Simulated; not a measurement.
# Ge2BLi4, r2SCAN: a self-consistent calculation at fixed positions

Program: an electronic-structure code (development build), plane waves with its own PAW datasets. The cell is strained, with displaced atoms. It was generated, and needn't be a real material.

## Input

Lengths are in Å, energies in eV and positions fractional. Keys for the starting density, mixing and convergence are left out.

```yaml
crystal:
  lattice:
    - [4.425762, 0.025622, 0.001889]
    - [-2.190691, 3.830894, -0.008312]
    - [-2.202899, 1.256777, 6.02434]
  atoms:
    - { symbol: Ge, position: [0.432335, 0.578199, 0.258525] }
    - { symbol: Ge, position: [0.278462, 0.73169, 0.822174] }
    - { symbol: B, position: [0.134973, 0.909621, 0.374539] }
    - { symbol: Li, position: [0.83712, 0.173064, 0.505619] }
    - { symbol: Li, position: [0.707796, 0.28706, 0.116178] }
    - { symbol: Li, position: [0.004235, 0.007738, 0.99876] }
    - { symbol: Li, position: [0.548231, 0.473943, 0.610402] }
kpoints:
  mp_grid: { grid: [5, 5, 3], shift: [0.0, 0.0, 0.5] }
magnetization:
  spin_polarized: false
scf:
  occupations: { method: fermi_dirac, width: 0.1197 }
  lower_state_search: "off"
hamiltonian:
  pseudopotentials: { kind: paw }
  xc: r2scan
basis:
  ecutwfc: 500
```

## Result

- Free energy: -9581.4822 eV per cell, -1368.7832 eV per atom (its zero depends on the PAW datasets)
- Energy extrapolated to zero smearing: -9581.4196 eV per cell
- Valence electrons: 43
- k-points at the start of the run: 38
- Spin: not polarised

Electrons near each atom are the smooth valence density's integral over a sphere (radii in Å: Ge 1.40, B 1.15, Li 1.40). The spheres may overlap, only waves up to 11 Å⁻¹ are summed, and the values aren't ionic charges.

| Atom | Electrons |
|---|---|
| Ge 1 | 12.96 |
| Ge 2 | 12.84 |
| B 3 | 2.26 |
| Li 4 | 2.68 |
| Li 5 | 2.73 |
| Li 6 | 2.81 |
| Li 7 | 2.99 |

Long-wave Fourier components of the smooth valence density, as its integral over the cell times exp(-iG·r), in electrons:

| h k l | d, Å | Re | Im |
|---|---|---|---|
| 0 0 1 | 6.028 | 3.06 | -2.88 |
| 1 0 0 | 3.769 | -10.0 | -12.2 |
| 0 1 0 | 3.763 | -8.78 | 12.6 |
| 1 -1 -1 | 3.732 | -9.11 | 14.1 |
| 1 0 -1 | 3.547 | -3.93 | -10.5 |
| 0 1 1 | 3.532 | -3.56 | 10.4 |
| 1 -1 0 | 3.519 | -2.35 | 9.64 |
| 0 0 2 | 3.014 | -11.5 | 6.39 |
| 0 1 -1 | 2.934 | 5.79 | -1.96 |
| 1 0 1 | 2.932 | 5.65 | 1.87 |
| 1 -1 -2 | 2.912 | 4.21 | -1.56 |
| 1 0 -2 | 2.639 | 1.01 | 10.2 |
| 0 1 2 | 2.629 | 0.60 | -10.3 |
| 1 -1 1 | 2.629 | 0.10 | -11.2 |

This state isn't known to be the ground state.
